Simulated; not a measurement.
# Tm2Ni2Si6, PBE: a self-consistent calculation at fixed positions

Program: an electronic-structure code (development build), plane waves with its own PAW datasets. The cell is a known structure type with other elements put in, then strained and with its atoms displaced. It was generated, and needn't be a real material.

## Input

Lengths are in Å, energies in eV and positions fractional. Keys for the starting density, mixing and convergence are left out.

```yaml
crystal:
  lattice:
    - [3.880978, 0.033173, -0.01574]
    - [1.851744, -10.424494, -0.151466]
    - [0.015804, -0.053897, -4.008458]
  atoms:
    - { symbol: Tm, position: [0.349514, 0.331389, 0.503868], spin: 2.0 }
    - { symbol: Tm, position: [0.648847, 0.66215, 0.496988], spin: 2.0 }
    - { symbol: Ni, position: [0.091545, 0.775393, 0.997437], spin: 2.0 }
    - { symbol: Ni, position: [0.9097, 0.222174, 0.001673], spin: 2.0 }
    - { symbol: Si, position: [0.045762, 0.887959, 0.504484] }
    - { symbol: Si, position: [0.938439, 0.111403, 0.499034] }
    - { symbol: Si, position: [0.214034, 0.565602, 0.996539] }
    - { symbol: Si, position: [0.774721, 0.428485, 0.023759] }
    - { symbol: Si, position: [0.456229, 0.110487, 0.005346] }
    - { symbol: Si, position: [0.548034, 0.883673, 0.004424] }
kpoints:
  mp_grid: { grid: [5, 2, 5], shift: [0.5, 0.0, 0.5] }
magnetization:
  spin_polarized: true
scf:
  occupations: { method: fermi_dirac }
hamiltonian:
  pseudopotentials: { kind: paw }
  xc: pbe
basis:
  ecutwfc: 420
```

## Result

- Free energy: -41323.4651 eV per cell, -4132.3465 eV per atom (its zero depends on the PAW datasets)
- Energy extrapolated to zero smearing: -41323.2263 eV per cell
- Valence electrons: 106
- k-points at the start of the run: 26
- Spin: collinear
- Total spin moment of the cell: about 2.8 μB

Electrons near each atom are the smooth valence density's integral over a sphere (radii in Å: Tm 1.40, Ni 1.38, Si 1.40). The spheres may overlap, only waves up to 11 Å⁻¹ are summed, and the values aren't ionic charges. The spin moments are the program's own, from other spheres that don't overlap.

| Atom | Electrons | Spin moment, μB |
|---|---|---|
| Tm 1 | 20.92 | 1.44 |
| Tm 2 | 20.91 | 1.44 |
| Ni 3 | 18.36 | 0.00 |
| Ni 4 | 18.37 | 0.00 |
| Si 5 | 3.50 | 0.00 |
| Si 6 | 3.51 | 0.00 |
| Si 7 | 3.64 | 0.00 |
| Si 8 | 3.69 | 0.00 |
| Si 9 | 3.56 | 0.00 |
| Si 10 | 3.59 | 0.00 |

Long-wave Fourier components of the smooth valence density, as the integral over the cell of the density times exp(-iG·r), in electrons:

| h k l | d, Å | Re | Im |
|---|---|---|---|
| 0 1 0 | 10.437 | -12.2 | -0.42 |
| 0 2 0 | 5.218 | -44.9 | -1.09 |
| 0 0 1 | 4.007 | -1.73 | -0.15 |
| 1 0 0 | 3.827 | 5.03 | 0.04 |
| 1 1 0 | 3.803 | 7.12 | -0.08 |
| 0 1 1 | 3.776 | 19.7 | 0.53 |
| 0 1 -1 | 3.707 | 19.5 | 0.26 |
| 0 3 0 | 3.479 | 16.0 | 1.61 |
| 1 -1 0 | 3.414 | 20.3 | -0.29 |
| 1 2 0 | 3.365 | 13.8 | 1.23 |
| 0 2 1 | 3.221 | -9.75 | 0.06 |
| 0 2 -1 | 3.137 | -8.55 | 0.55 |
| 1 -2 0 | 2.867 | -37.1 | 0.92 |
| 1 3 0 | 2.818 | -39.8 | -1.50 |

This state isn't known to be the ground state. An open f shell has many self-consistent states, and a run often ends in a higher one.
